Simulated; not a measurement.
# Au2Cl4, RPBE: a self-consistent calculation at fixed positions

Program: an electronic-structure code (development build), plane waves with its own PAW datasets. The cell is a known structure type with other elements put in, at an estimated volume, with no exact symmetry. It was generated, and needn't be a real material.

## Input

Lengths are in Å, energies in eV and positions fractional. Keys for the starting density, mixing and convergence are left out.

```yaml
crystal:
  lattice:
    - [3.86829978, -0.00478682, 0.01397101]
    - [-0.00419562, 3.37991877, -0.00644901]
    - [0.04033615, -0.02123806, 11.23156559]
  atoms:
    - { symbol: Au, position: [0.069636, 0.555594, 0.010915] }
    - { symbol: Au, position: [0.519751, 0.043372, 0.493532] }
    - { symbol: Cl, position: [0.222686, 0.894584, 0.159525] }
    - { symbol: Cl, position: [0.299043, 0.568488, 0.616041] }
    - { symbol: Cl, position: [0.672181, 0.509933, 0.360586] }
    - { symbol: Cl, position: [0.700483, 0.050161, 0.848646] }
kpoints:
  mp_grid: { grid: [5, 5, 2], shift: [0.5, 0.0, 0.0] }
magnetization:
  spin_polarized: false
scf:
  occupations: { method: fermi_dirac }
  lower_state_search: "off"
hamiltonian:
  pseudopotentials: { kind: paw }
  xc: rpbe
basis:
  ecutwfc: 420
```

## Result

- Free energy: -30659.4546 eV per cell, -5109.9091 eV per atom (its zero depends on the PAW datasets)
- Energy extrapolated to zero smearing: -30659.3671 eV per cell
- Valence electrons: 66
- k-points at the start of the run: 26
- Spin: not polarised

Electrons near each atom are the smooth valence density's integral over a sphere (radii in Å: Au 1.40, Cl 1.28). The spheres may overlap, only waves up to 11 Å⁻¹ are summed, and the values aren't ionic charges.

| Atom | Electrons |
|---|---|
| Au 1 | 17.78 |
| Au 2 | 18.03 |
| Cl 3 | 6.39 |
| Cl 4 | 6.30 |
| Cl 5 | 6.32 |
| Cl 6 | 6.07 |

Long-wave Fourier components of the smooth valence density, as its integral over the cell times exp(-iG·r), in electrons:

| h k l | d, Å | Re | Im |
|---|---|---|---|
| 0 0 1 | 11.231 | -1.71 | -2.83 |
| 0 0 2 | 5.616 | 27.6 | -0.71 |
| 1 0 0 | 3.868 | -5.34 | -4.59 |
| 0 0 3 | 3.744 | -2.58 | -2.44 |
| 1 0 1 | 3.666 | 25.7 | -7.97 |
| 1 0 -1 | 3.649 | 29.0 | -5.23 |
| 0 1 0 | 3.380 | -0.36 | 4.15 |
| 0 1 -1 | 3.240 | -16.9 | 5.44 |
| 0 1 1 | 3.233 | -12.4 | 8.22 |
| 1 0 2 | 3.196 | -15.2 | -9.12 |
| 1 0 -2 | 3.175 | 13.4 | 0.54 |
| 0 1 -2 | 2.901 | -6.30 | -2.29 |
| 0 1 2 | 2.891 | 3.22 | 3.14 |
| 0 0 4 | 2.808 | 10.9 | -2.58 |

This state isn't known to be the ground state.
